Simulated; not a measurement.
# Rb4Mg2Pb2, PBE: a self-consistent calculation at fixed positions

Program: an electronic-structure code (development build), plane waves with its own PAW datasets. The cell is a known structure type with other elements put in, at an estimated volume. It was generated, and needn't be a real material.

## Input

Lengths are in Å, energies in eV and positions fractional. Keys for the starting density, mixing and convergence are left out.

```yaml
crystal:
  lattice:
    - [5.836823, 0.0, 0.0]
    - [-2.918411, 5.054837, 0.0]
    - [0.0, 0.0, 11.617676]
  atoms:
    - { symbol: Rb, position: [0.3333, 0.6667, 0.5808] }
    - { symbol: Rb, position: [0.6666, 0.3333, 0.0808] }
    - { symbol: Rb, position: [0.3333, 0.6667, 0.9192] }
    - { symbol: Rb, position: [0.6667, 0.3334, 0.4192] }
    - { symbol: Mg, position: [0.0, 0.0, 0.25] }
    - { symbol: Mg, position: [0.0, 0.0, 0.75] }
    - { symbol: Pb, position: [0.3333, 0.6667, 0.25] }
    - { symbol: Pb, position: [0.6666, 0.3333, 0.75] }
kpoints:
  mp_grid: { grid: [4, 4, 2], shift: [0.0, 0.0, 0.5] }
magnetization:
  spin_polarized: false
scf:
  occupations: { method: fermi_dirac, width: 0.0775 }
  lower_state_search: "off"
hamiltonian:
  pseudopotentials: { kind: paw }
  xc: pbe
basis:
  ecutwfc: 420
```

## Result

- Free energy: -40729.9963 eV per cell, -5091.2495 eV per atom (its zero depends on the PAW datasets)
- Energy extrapolated to zero smearing: -40729.9675 eV per cell
- Valence electrons: 84
- k-points at the start of the run: 16
- Spin: not polarised

Electrons near each atom are the smooth valence density's integral over a sphere (radii in Å: Rb 1.40, Mg 1.40, Pb 1.40). The spheres may overlap, only waves up to 11 Å⁻¹ are summed, and the values aren't ionic charges.

| Atom | Electrons |
|---|---|
| Rb 1 | 7.46 |
| Rb 2 | 7.46 |
| Rb 3 | 7.46 |
| Rb 4 | 7.46 |
| Mg 5 | 8.70 |
| Mg 6 | 8.70 |
| Pb 7 | 12.03 |
| Pb 8 | 12.03 |

Long-wave Fourier components of the smooth valence density, as its integral over the cell times exp(-iG·r), in electrons:

| h k l | d, Å | Re | Im |
|---|---|---|---|
| 0 0 2 | 5.809 | -26.5 | 0.00 |
| 1 0 0 | 5.055 | -7.12 | -0.01 |
| 0 1 0 | 5.055 | -7.12 | 0.00 |
| 1 -1 0 | 5.055 | -7.12 | -0.01 |
| 1 0 1 | 4.635 | -8.05 | -0.01 |
| 1 0 -1 | 4.635 | 8.04 | 0.00 |
| 0 1 1 | 4.635 | 8.05 | 0.00 |
| 0 1 -1 | 4.635 | -8.04 | 0.00 |
| 1 -1 1 | 4.635 | 8.04 | 0.00 |
| 1 -1 -1 | 4.635 | -8.04 | 0.00 |
| 1 0 2 | 3.813 | -11.9 | 0.00 |
| 1 0 -2 | 3.813 | -11.9 | 0.00 |
| 0 1 2 | 3.813 | -11.9 | 0.00 |
| 0 1 -2 | 3.813 | -11.9 | 0.00 |

This state isn't known to be the ground state.
